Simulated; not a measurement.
# F8H2K4, a composed functional: a self-consistent calculation at fixed positions

Program: an electronic-structure code (development build), plane waves with its own PAW datasets. The cell is a known structure type with other elements put in, at an estimated volume, with no exact symmetry. It was generated, and needn't be a real material.

## Input

Lengths are in Å, energies in eV and positions fractional. Keys for the starting density, mixing and convergence are left out.

```yaml
crystal:
  lattice:
    - [0.00917453, 6.15201199, -0.0589851]
    - [6.29748954, -3.06669579, -0.03455999]
    - [3.43681935, 0.07064635, -7.18048561]
  atoms:
    - { symbol: F, position: [0.29477, 0.64619, 0.619282] }
    - { symbol: F, position: [0.649932, 0.355726, 0.35937] }
    - { symbol: H, position: [0.171655, 0.339447, 0.770157] }
    - { symbol: H, position: [0.822193, 0.620521, 0.216346] }
    - { symbol: F, position: [0.114159, 0.16555, 0.639829] }
    - { symbol: F, position: [0.901814, 0.814741, 0.370253] }
    - { symbol: F, position: [0.407416, 0.30932, 0.901326] }
    - { symbol: F, position: [0.127665, 0.750757, 0.049468] }
    - { symbol: F, position: [0.654851, 0.691257, 0.114157] }
    - { symbol: F, position: [0.889006, 0.239595, 0.977919] }
    - { symbol: K, position: [0.805818, 0.680599, 0.726157] }
    - { symbol: K, position: [0.162121, 0.303147, 0.261316] }
    - { symbol: K, position: [0.544462, 0.020077, 0.783317] }
    - { symbol: K, position: [0.461426, 0.972897, 0.250238] }
kpoints:
  mp_grid: { grid: [4, 3, 3], shift: [0.5, 0.5, 0.5] }
magnetization:
  spin_polarized: false
scf:
  occupations: { method: gaussian, width: 0.2267 }
  lower_state_search: "off"
hamiltonian:
  pseudopotentials: { kind: paw }
  xc: { exchange: r2scan, correlation: pbe }
basis:
  ecutwfc: 500
```

## Result

- Free energy: -12679.3585 eV per cell, -905.6685 eV per atom (its zero depends on the PAW datasets)
- Energy extrapolated to zero smearing: -12679.1080 eV per cell
- Valence electrons: 94
- k-points at the start of the run: 18
- Spin: not polarised

Electrons near each atom are the smooth valence density's integral over a sphere (radii in Å: F 0.96, H 0.66, K 1.40). The spheres may overlap, only waves up to 11 Å⁻¹ are summed, and the values aren't ionic charges.

| Atom | Electrons |
|---|---|
| F 1 | 6.59 |
| F 2 | 6.61 |
| H 3 | 0.26 |
| H 4 | 0.35 |
| F 5 | 6.60 |
| F 6 | 6.58 |
| F 7 | 6.60 |
| F 8 | 6.59 |
| F 9 | 6.60 |
| F 10 | 6.58 |
| K 11 | 7.83 |
| K 12 | 7.80 |
| K 13 | 7.79 |
| K 14 | 7.80 |

Long-wave Fourier components of the smooth valence density, as its integral over the cell times exp(-iG·r), in electrons:

| h k l | d, Å | Re | Im |
|---|---|---|---|
| 0 0 1 | 7.144 | 5.79 | -2.22 |
| 0 1 1 | 5.870 | 2.01 | -1.77 |
| 0 1 0 | 5.657 | 1.46 | 0.36 |
| 1 -1 0 | 5.417 | 5.41 | -3.08 |
| 1 0 0 | 5.392 | -1.79 | 0.61 |
| 1 0 1 | 4.866 | 0.69 | 1.30 |
| 1 -1 -1 | 4.788 | -1.33 | 0.47 |
| 1 -1 1 | 3.961 | -9.02 | 0.55 |
| 1 0 -1 | 3.900 | -6.49 | 2.76 |
| 0 1 2 | 3.893 | 10.7 | 2.73 |
| 0 1 -1 | 3.710 | -2.17 | -2.76 |
| 0 0 2 | 3.572 | -12.0 | -0.71 |
| 1 1 1 | 3.466 | -4.67 | -0.36 |
| 1 -2 -1 | 3.451 | -8.60 | -3.03 |

This state isn't known to be the ground state.
